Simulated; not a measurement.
# Ga4Se8Tl2, a composed functional: a self-consistent calculation at fixed positions

Program: an electronic-structure code (development build), plane waves with its own PAW datasets. The cell is a slab in vacuum. It was generated, and needn't be a real material.

## Input

Lengths are in Å, energies in eV and positions fractional. Keys for the starting density, mixing and convergence are left out.

```yaml
crystal:
  lattice:
    - [5.446295, 0.0, 0.0]
    - [3.064331, -6.055468, 0.0]
    - [0.0, 0.0, 20.537341]
  atoms:
    - { symbol: Ga, position: [0.665258, 0.651579, 0.075414] }
    - { symbol: Ga, position: [0.441027, 0.079417, 0.312884] }
    - { symbol: Se, position: [0.265661, 0.920495, 0.119468] }
    - { symbol: Se, position: [0.003109, 0.385072, 0.354167] }
    - { symbol: Se, position: [0.536924, 0.350571, 0.039412] }
    - { symbol: Se, position: [0.303901, 0.801658, 0.268281] }
    - { symbol: Se, position: [0.704401, 0.121808, 0.215763] }
    - { symbol: Se, position: [0.474504, 0.55901, 0.446877] }
    - { symbol: Se, position: [0.990626, 0.602862, 0.15992] }
    - { symbol: Se, position: [0.759631, 0.037073, 0.399641] }
    - { symbol: Ga, position: [0.365237, 0.246754, 0.138144] }
    - { symbol: Ga, position: [0.129526, 0.698931, 0.362681] }
    - { symbol: Tl, position: [0.974804, 0.032783, 0.019398] }
    - { symbol: Tl, position: [0.758836, 0.47256, 0.252305] }
kpoints:
  mp_grid: { grid: [4, 3, 1], shift: [0.0, 0.0, 0.0] }
magnetization:
  spin_polarized: false
scf:
  occupations: { method: fermi_dirac, width: 0.0154 }
  lower_state_search: "off"
hamiltonian:
  pseudopotentials: { kind: paw }
  xc: { exchange: r2scan, correlation: pbe }
basis:
  ecutwfc: 500
```

## Result

- Free energy: -81895.2439 eV per cell, -5849.6603 eV per atom (its zero depends on the PAW datasets)
- Energy extrapolated to zero smearing: -81895.2394 eV per cell
- Valence electrons: 206
- k-points at the start of the run: 7
- Spin: not polarised

Electrons near each atom are the smooth valence density's integral over a sphere (radii in Å: Ga 1.40, Se 1.40, Tl 1.40). The spheres may overlap, only waves up to 11 Å⁻¹ are summed, and the values aren't ionic charges.

| Atom | Electrons |
|---|---|
| Ga 1 | 12.05 |
| Ga 2 | 12.02 |
| Se 3 | 15.25 |
| Se 4 | 15.13 |
| Se 5 | 15.21 |
| Se 6 | 15.23 |
| Se 7 | 15.19 |
| Se 8 | 14.86 |
| Se 9 | 15.15 |
| Se 10 | 15.01 |
| Ga 11 | 12.18 |
| Ga 12 | 12.15 |
| Tl 13 | 11.44 |
| Tl 14 | 11.51 |

Long-wave Fourier components of the smooth valence density, as its integral over the cell times exp(-iG·r), in electrons:

| h k l | d, Å | Re | Im |
|---|---|---|---|
| 0 0 1 | 20.537 | 18.4 | -138 |
| 0 0 2 | 10.269 | -13.7 | -4.25 |
| 0 0 3 | 6.846 | 17.0 | -42.0 |
| 0 1 0 | 6.056 | -2.58 | -0.56 |
| 0 1 1 | 5.808 | 9.47 | -9.12 |
| 0 1 -1 | 5.808 | 5.88 | -6.61 |
| 0 1 2 | 5.216 | -9.06 | -3.27 |
| 0 1 -2 | 5.216 | -8.71 | -1.76 |
| 0 0 4 | 5.134 | -19.2 | -10.6 |
| 1 1 0 | 5.068 | 21.2 | 6.97 |
| 1 1 1 | 4.921 | 2.67 | -6.70 |
| 1 1 -1 | 4.921 | -3.05 | -7.21 |
| 1 0 0 | 4.859 | -13.7 | 2.43 |
| 1 0 1 | 4.729 | -6.23 | 4.44 |

This state isn't known to be the ground state.
